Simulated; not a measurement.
# Li2P2S6, a composed functional: a self-consistent calculation at fixed positions

Program: an electronic-structure code (development build), plane waves with its own PAW datasets. The cell is a known structure type with other elements put in, at an estimated volume, with no exact symmetry. It was generated, and needn't be a real material.

## Input

Lengths are in Å, energies in eV and positions fractional. Keys for the starting density, mixing and convergence are left out.

```yaml
crystal:
  lattice:
    - [5.51220034, 3.47399563, -0.12111661]
    - [5.4765448, -3.41743303, -0.02567664]
    - [3.8225606, 0.09160551, -5.39186214]
  atoms:
    - { symbol: Li, position: [0.258845, 0.740736, 0.002544] }
    - { symbol: Li, position: [0.740392, 0.293639, 0.992586] }
    - { symbol: P, position: [0.104733, 0.190249, 0.408038] }
    - { symbol: P, position: [0.836021, 0.841046, 0.590732] }
    - { symbol: S, position: [0.760145, 0.201839, 0.517745] }
    - { symbol: S, position: [0.208591, 0.751183, 0.514044] }
    - { symbol: S, position: [0.180952, 0.234474, 0.63703] }
    - { symbol: S, position: [0.820921, 0.771463, 0.320935] }
    - { symbol: S, position: [0.338809, 0.320075, 0.078224] }
    - { symbol: S, position: [0.665327, 0.702188, 0.945893] }
kpoints:
  mp_grid: { grid: [4, 4, 4], shift: [0.5, 0.0, 0.5] }
magnetization:
  spin_polarized: false
scf:
  occupations: { method: fermi_dirac, width: 0.0248 }
  lower_state_search: "off"
hamiltonian:
  pseudopotentials: { kind: paw }
  xc: { exchange: rpw86, correlation: lda }
basis:
  ecutwfc: 420
```

## Result

- Free energy: -7588.6009 eV per cell, -758.8601 eV per atom (its zero depends on the PAW datasets)
- Energy extrapolated to zero smearing: -7588.6009 eV per cell
- Valence electrons: 52
- k-points at the start of the run: 32
- Spin: not polarised

Electrons near each atom are the smooth valence density's integral over a sphere (radii in Å: Li 1.40, P 1.39, S 1.32). The spheres may overlap, only waves up to 11 Å⁻¹ are summed, and the values aren't ionic charges.

| Atom | Electrons |
|---|---|
| Li 1 | 2.73 |
| Li 2 | 2.74 |
| P 3 | 5.71 |
| P 4 | 5.78 |
| S 5 | 5.80 |
| S 6 | 5.43 |
| S 7 | 5.54 |
| S 8 | 5.42 |
| S 9 | 5.65 |
| S 10 | 5.66 |

Long-wave Fourier components of the smooth valence density, as its integral over the cell times exp(-iG·r), in electrons:

| h k l | d, Å | Re | Im |
|---|---|---|---|
| 0 1 0 | 5.463 | 1.52 | 0.31 |
| 1 0 0 | 5.423 | 4.91 | 0.90 |
| 0 0 1 | 5.339 | -6.70 | -0.39 |
| 1 1 1 | 5.263 | 0.55 | -0.60 |
| 1 0 1 | 4.837 | -10.6 | 0.19 |
| 0 1 1 | 4.703 | -6.67 | 2.07 |
| 1 1 0 | 4.440 | -2.07 | 2.00 |
| 1 -1 0 | 3.445 | 6.76 | 1.50 |
| 1 1 2 | 3.303 | 12.9 | -0.38 |
| 0 1 -1 | 3.297 | -6.53 | 0.64 |
| 2 1 1 | 3.244 | 7.06 | -0.61 |
| 1 0 -1 | 3.237 | -8.22 | 0.36 |
| 1 2 1 | 3.220 | 5.28 | -1.53 |
| 1 -1 1 | 2.931 | -0.67 | -2.28 |

This state isn't known to be the ground state.
